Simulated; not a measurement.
# Yb2Si2O7, PBE: a self-consistent calculation at fixed positions

Program: an electronic-structure code (development build), plane waves with its own PAW datasets. The cell is disordered. It was generated, and needn't be a real material.

## Input

Lengths are in Å, energies in eV and positions fractional. Keys for the starting density, mixing and convergence are left out.

```yaml
crystal:
  lattice:
    - [5.749528, 0.455429, -0.61986]
    - [0.225427, 4.832353, 0.248233]
    - [-0.078997, 0.865266, 5.379508]
  atoms:
    - { symbol: Yb, position: [0.525512, 0.494228, 0.877079] }
    - { symbol: Yb, position: [0.083757, 0.055196, 0.837245] }
    - { symbol: Si, position: [0.161053, 0.497925, 0.352406] }
    - { symbol: Si, position: [0.538587, 0.726414, 0.334965] }
    - { symbol: O, position: [0.515449, 0.285892, 0.466335] }
    - { symbol: O, position: [0.700844, 0.942484, 0.592963] }
    - { symbol: O, position: [0.165715, 0.921213, 0.405472] }
    - { symbol: O, position: [0.872983, 0.599062, 0.565693] }
    - { symbol: O, position: [0.822672, 0.056142, 0.283777] }
    - { symbol: O, position: [0.97397, 0.535184, 0.98522] }
    - { symbol: O, position: [0.349782, 0.147597, 0.227199] }
kpoints:
  mp_grid: { grid: [3, 4, 4], shift: [0.5, 0.0, 0.5] }
magnetization:
  spin_polarized: false
scf:
  occupations: { method: fermi_dirac }
  lower_state_search: "off"
hamiltonian:
  pseudopotentials: { kind: paw }
  xc: pbe
basis:
  ecutwfc: 420
```

## Result

- Free energy: -32819.5719 eV per cell, -2983.5974 eV per atom (its zero depends on the PAW datasets)
- Energy extrapolated to zero smearing: -32819.3727 eV per cell
- Valence electrons: 98
- k-points at the start of the run: 24
- Spin: not polarised

Electrons near each atom are the smooth valence density's integral over a sphere (radii in Å: Yb 1.40, Si 1.40, O 0.95). The spheres may overlap, only waves up to 11 Å⁻¹ are summed, and the values aren't ionic charges.

| Atom | Electrons |
|---|---|
| Yb 1 | 21.93 |
| Yb 2 | 21.85 |
| Si 3 | 3.18 |
| Si 4 | 3.29 |
| O 5 | 5.49 |
| O 6 | 5.41 |
| O 7 | 5.43 |
| O 8 | 5.46 |
| O 9 | 5.34 |
| O 10 | 5.48 |
| O 11 | 5.53 |

Long-wave Fourier components of the smooth valence density, as its integral over the cell times exp(-iG·r), in electrons:

| h k l | d, Å | Re | Im |
|---|---|---|---|
| 1 0 0 | 5.706 | 0.52 | -2.34 |
| 0 0 1 | 5.280 | 8.55 | 18.5 |
| 0 1 0 | 4.687 | 3.13 | -7.85 |
| 1 0 -1 | 4.168 | 1.40 | -10.2 |
| 0 1 1 | 3.975 | -11.4 | -10.8 |
| 1 1 0 | 3.912 | 20.8 | -8.15 |
| 1 0 1 | 3.636 | -0.42 | -3.76 |
| 1 -1 0 | 3.388 | 32.0 | -15.1 |
| 1 1 1 | 3.294 | 27.6 | 3.50 |
| 1 -1 -1 | 3.230 | 13.6 | -23.4 |
| 0 1 -1 | 3.171 | -9.78 | 1.37 |
| 1 1 -1 | 3.011 | 0.59 | -28.7 |
| 2 0 0 | 2.853 | 22.2 | -13.8 |
| 2 0 -1 | 2.666 | 0.48 | -25.7 |

This state isn't known to be the ground state.
